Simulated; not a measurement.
# YSn2Ag2, PBE: a self-consistent calculation at fixed positions

Program: an electronic-structure code (development build), plane waves with its own PAW datasets. The cell is a known structure type with other elements put in, then strained and with its atoms displaced. It was generated, and needn't be a real material.

## Input

Lengths are in Å, energies in eV and positions fractional. Keys for the starting density, mixing and convergence are left out.

```yaml
crystal:
  lattice:
    - [-0.000262, 4.599174, -0.005944]
    - [4.613674, -0.000262, 0.011877]
    - [2.291789, 2.306921, -5.792267]
  atoms:
    - { symbol: "Y", position: [0.055731, 0.030353, 0.013873] }
    - { symbol: Sn, position: [0.345536, 0.378078, 0.2806] }
    - { symbol: Sn, position: [0.616973, 0.60026, 0.752388] }
    - { symbol: Ag, position: [0.741381, 0.228993, 0.508593] }
    - { symbol: Ag, position: [0.210644, 0.756165, 0.487588] }
kpoints:
  mp_grid: { grid: [4, 4, 3], shift: [0.5, 0.0, 0.0] }
magnetization:
  spin_polarized: false
scf:
  occupations: { method: methfessel_paxton, width: 0.2809 }
  lower_state_search: "off"
hamiltonian:
  pseudopotentials: { kind: paw }
  xc: pbe
basis:
  ecutwfc: 420
```

## Result

- Free energy: -31078.8467 eV per cell, -6215.7693 eV per atom (its zero depends on the PAW datasets)
- Energy extrapolated to zero smearing: -31078.8444 eV per cell
- Valence electrons: 77
- k-points at the start of the run: 24
- Spin: not polarised

Electrons near each atom are the smooth valence density's integral over a sphere (radii in Å: Y 1.40, Sn 1.40, Ag 1.40). The spheres may overlap, only waves up to 11 Å⁻¹ are summed, and the values aren't ionic charges.

| Atom | Electrons |
|---|---|
| Y 1 | 8.69 |
| Sn 2 | 12.43 |
| Sn 3 | 12.35 |
| Ag 4 | 18.22 |
| Ag 5 | 18.25 |

Long-wave Fourier components of the smooth valence density, as its integral over the cell times exp(-iG·r), in electrons:

| h k l | d, Å | Re | Im |
|---|---|---|---|
| 0 0 1 | 5.795 | -27.1 | -0.94 |
| 0 1 0 | 4.294 | -6.35 | -2.35 |
| 0 1 1 | 4.279 | -5.67 | -1.61 |
| 1 0 1 | 4.279 | -12.9 | -4.11 |
| 1 0 0 | 4.271 | -4.01 | -3.67 |
| 1 -1 0 | 3.257 | -3.41 | -2.79 |
| 1 1 1 | 3.257 | -4.33 | -7.46 |
| 0 1 -1 | 2.970 | 12.5 | 1.28 |
| 1 0 2 | 2.962 | 22.5 | -2.71 |
| 0 1 2 | 2.955 | 17.4 | -3.85 |
| 1 0 -1 | 2.954 | 16.8 | 1.40 |
| 0 0 2 | 2.898 | 13.9 | 2.95 |
| 1 -1 1 | 2.846 | 29.0 | 1.49 |
| 1 1 0 | 2.841 | 28.1 | 2.34 |

This state isn't known to be the ground state.
